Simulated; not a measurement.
# Co3S2Au2, PBE: a self-consistent calculation at fixed positions

Program: an electronic-structure code (development build), plane waves with its own PAW datasets. The cell is a known structure type with other elements put in, then strained and with its atoms displaced. It was generated, and needn't be a real material.

## Input

Lengths are in Å, energies in eV and positions fractional. Keys for the starting density, mixing and convergence are left out.

```yaml
crystal:
  lattice:
    - [2.595769, 4.52534, -0.002674]
    - [-2.600796, 4.528243, -0.000656]
    - [2.8e-05, -3.019428, 4.277475]
  atoms:
    - { symbol: Co, position: [0.997033, 0.017662, 0.510329] }
    - { symbol: Co, position: [0.500697, 0.007362, 0.492854] }
    - { symbol: Co, position: [0.99445, 0.513564, 0.503523] }
    - { symbol: S, position: [0.274529, 0.277151, 0.843911] }
    - { symbol: S, position: [0.717597, 0.727123, 0.155642] }
    - { symbol: Au, position: [0.502178, 0.496731, 0.494459] }
    - { symbol: Au, position: [0.007916, 0.000749, 0.002437] }
kpoints:
  mp_grid: { grid: [4, 4, 4], shift: [0.0, 0.5, 0.0] }
magnetization:
  spin_polarized: false
scf:
  occupations: { method: fermi_dirac }
  lower_state_search: "off"
hamiltonian:
  pseudopotentials: { kind: paw }
  xc: pbe
basis:
  ecutwfc: 420
```

## Result

- Free energy: -43480.4979 eV per cell, -6211.4997 eV per atom (its zero depends on the PAW datasets)
- Energy extrapolated to zero smearing: -43480.3418 eV per cell
- Valence electrons: 101
- k-points at the start of the run: 32
- Spin: not polarised

Electrons near each atom are the smooth valence density's integral over a sphere (radii in Å: Co 1.39, S 1.32, Au 1.40). The spheres may overlap, only waves up to 11 Å⁻¹ are summed, and the values aren't ionic charges.

| Atom | Electrons |
|---|---|
| Co 1 | 17.39 |
| Co 2 | 17.29 |
| Co 3 | 17.25 |
| S 4 | 5.72 |
| S 5 | 5.70 |
| Au 6 | 17.91 |
| Au 7 | 17.90 |

Long-wave Fourier components of the smooth valence density, as its integral over the cell times exp(-iG·r), in electrons:

| h k l | d, Å | Re | Im |
|---|---|---|---|
| 0 0 1 | 4.276 | -38.9 | -0.12 |
| 1 1 -1 | 4.270 | 12.4 | -1.58 |
| 0 1 0 | 4.254 | 13.2 | -1.40 |
| 1 0 0 | 4.249 | 13.0 | 0.28 |
| 1 1 0 | 3.697 | 7.03 | -0.61 |
| 0 1 -1 | 3.688 | 7.34 | 1.07 |
| 1 0 -1 | 3.688 | 7.27 | -3.90 |
| 1 1 -2 | 2.618 | 11.5 | 1.30 |
| 0 1 1 | 2.614 | 11.8 | 1.14 |
| 1 0 1 | 2.611 | 11.6 | 0.50 |
| 1 2 -1 | 2.611 | 12.7 | 0.77 |
| 2 1 -1 | 2.608 | 12.6 | 0.17 |
| 1 -1 0 | 2.598 | 12.5 | -1.04 |
| 1 1 1 | 2.232 | 8.68 | -0.12 |

This state isn't known to be the ground state.
